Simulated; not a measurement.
# Ge2YbRh2, PBE +U: a self-consistent calculation at fixed positions

Program: an electronic-structure code (development build), plane waves with its own PAW datasets. The cell is strained, with displaced atoms. It was generated, and needn't be a real material.

## Input

Lengths are in Å, energies in eV and positions fractional. Keys for the starting density, mixing and convergence are left out.

```yaml
crystal:
  lattice:
    - [-0.028928, 4.104344, -0.031137]
    - [4.132789, -0.028928, 0.022877]
    - [2.023588, 2.076284, -5.071561]
  atoms:
    - { symbol: Ge, position: [0.375006, 0.3824, 0.250334] }
    - { symbol: Ge, position: [0.630555, 0.624555, 0.749859] }
    - { symbol: Yb, position: [0.999266, 0.010247, 0.985509] }
    - { symbol: Rh, position: [0.782601, 0.265635, 0.491956] }
    - { symbol: Rh, position: [0.231637, 0.727998, 0.514525] }
kpoints:
  mp_grid: { grid: [5, 5, 4], shift: [0.0, 0.5, 0.5] }
magnetization:
  spin_polarized: true
scf:
  occupations: { method: fermi_dirac }
hamiltonian:
  pseudopotentials: { kind: paw }
  xc: pbe
  hubbard:
    projectors: all-electron-ortho-atomic
    sites:
      - { species: Rh, l: d, u_eff: 3.54 }
      - { species: Yb, l: f, u_eff: 3.98 }
basis:
  ecutwfc: 420
```

## Result

- Free energy: -35189.4188 eV per cell, -7037.8838 eV per atom (its zero depends on the PAW datasets)
- Energy extrapolated to zero smearing: -35189.3866 eV per cell
- Valence electrons: 86
- k-points at the start of the run: 50
- Spin: collinear, with every site's spin moment under 0.01 μB

Electrons near each atom are the smooth valence density's integral over a sphere (radii in Å: Ge 1.40, Yb 1.40, Rh 1.40). The spheres may overlap, only waves up to 11 Å⁻¹ are summed, and the values aren't ionic charges.

| Atom | Electrons |
|---|---|
| Ge 1 | 13.45 |
| Ge 2 | 13.49 |
| Yb 3 | 22.16 |
| Rh 4 | 16.67 |
| Rh 5 | 16.66 |

Long-wave Fourier components of the smooth valence density, as its integral over the cell times exp(-iG·r), in electrons:

| h k l | d, Å | Re | Im |
|---|---|---|---|
| 0 0 1 | 5.067 | -8.28 | 2.46 |
| 0 1 0 | 3.841 | -0.21 | -0.92 |
| 1 0 1 | 3.824 | 0.64 | 2.22 |
| 0 1 1 | 3.812 | 4.83 | 0.83 |
| 1 0 0 | 3.784 | 7.57 | 0.18 |
| 1 -1 0 | 2.932 | 14.2 | 2.59 |
| 1 1 1 | 2.892 | 14.6 | 0.68 |
| 0 1 -1 | 2.629 | 30.9 | -2.46 |
| 1 0 2 | 2.627 | 27.6 | 2.55 |
| 0 1 2 | 2.601 | 28.2 | 1.46 |
| 1 0 -1 | 2.589 | 23.3 | -1.40 |
| 1 -1 1 | 2.559 | 33.8 | 0.79 |
| 0 0 2 | 2.533 | 15.0 | 1.96 |
| 1 -1 -1 | 2.518 | 32.0 | -1.13 |

This state isn't known to be the ground state.
